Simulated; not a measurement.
# CrO3K, r2SCAN +U: a self-consistent calculation at fixed positions

Program: an electronic-structure code (development build), plane waves with its own PAW datasets. The cell is a known structure type with other elements put in, at an estimated volume. It was generated, and needn't be a real material.

## Input

Lengths are in Å, energies in eV and positions fractional. Keys for the starting density, mixing and convergence are left out.

```yaml
crystal:
  lattice:
    - [3.68866302, 0.0, 0.0]
    - [0.0, 3.68866302, 0.0]
    - [0.0, 0.0, 3.68866302]
  atoms:
    - { symbol: Cr, position: [0.0, 0.0, 0.0], spin: 1.0 }
    - { symbol: O, position: [0.5, 0.0, 0.0] }
    - { symbol: O, position: [0.0, 0.5, 0.0] }
    - { symbol: O, position: [0.0, 0.0, 0.5] }
    - { symbol: K, position: [0.5, 0.5, 0.5] }
kpoints:
  mp_grid: { grid: [5, 5, 5], shift: [0.5, 0.5, 0.5] }
magnetization:
  spin_polarized: true
scf:
  occupations: { method: fermi_dirac }
hamiltonian:
  pseudopotentials: { kind: paw }
  xc: r2scan
  hubbard:
    projectors: all-electron-ortho-atomic
    sites: [{ species: Cr, l: d, u_eff: 1.9 }]
basis:
  ecutwfc: 500
```

## Result

- Free energy: -6629.9903 eV per cell, -1325.9981 eV per atom (its zero depends on the PAW datasets)
- Energy extrapolated to zero smearing: -6629.9430 eV per cell
- Valence electrons: 41
- k-points at the start of the run: 10
- Spin: collinear
- Total spin moment of the cell: about 1.0 μB

Electrons near each atom are the smooth valence density's integral over a sphere (radii in Å: Cr 1.40, O 0.95, K 1.40). The spheres may overlap, only waves up to 11 Å⁻¹ are summed, and the values aren't ionic charges. The spin moments are the program's own, from other spheres that don't overlap.

| Atom | Electrons | Spin moment, μB |
|---|---|---|
| Cr 1 | 15.32 | 1.29 |
| O 2 | 5.76 | -0.17 |
| O 3 | 5.76 | -0.17 |
| O 4 | 5.76 | -0.17 |
| K 5 | 8.07 | -0.01 |

Eigenvalues of the Hubbard occupation matrices (spin up; spin down):

- Cr 1 3d: 0.42 0.42 0.71 0.71 0.71; 0.22 0.22 0.22 0.35 0.35

Long-wave Fourier components of the smooth valence density, as its integral over the cell times exp(-iG·r), in electrons:

| h k l | d, Å | Re | Im |
|---|---|---|---|
| 0 0 1 | 3.689 | 9.23 | 0.00 |
| 0 1 0 | 3.689 | 9.23 | 0.00 |
| 1 0 0 | 3.689 | 9.23 | 0.00 |
| 0 1 1 | 2.608 | 8.59 | 0.00 |
| 0 1 -1 | 2.608 | 8.59 | 0.00 |
| 1 0 1 | 2.608 | 8.59 | 0.00 |
| 1 0 -1 | 2.608 | 8.59 | 0.00 |
| 1 1 0 | 2.608 | 8.59 | 0.00 |
| 1 -1 0 | 2.608 | 8.59 | 0.00 |
| 1 1 1 | 2.130 | -6.24 | 0.00 |
| 1 1 -1 | 2.130 | -6.24 | 0.00 |
| 1 -1 1 | 2.130 | -6.24 | 0.00 |
| 1 -1 -1 | 2.130 | -6.24 | 0.00 |
| 0 0 2 | 1.844 | 16.5 | 0.00 |

This state isn't known to be the ground state.
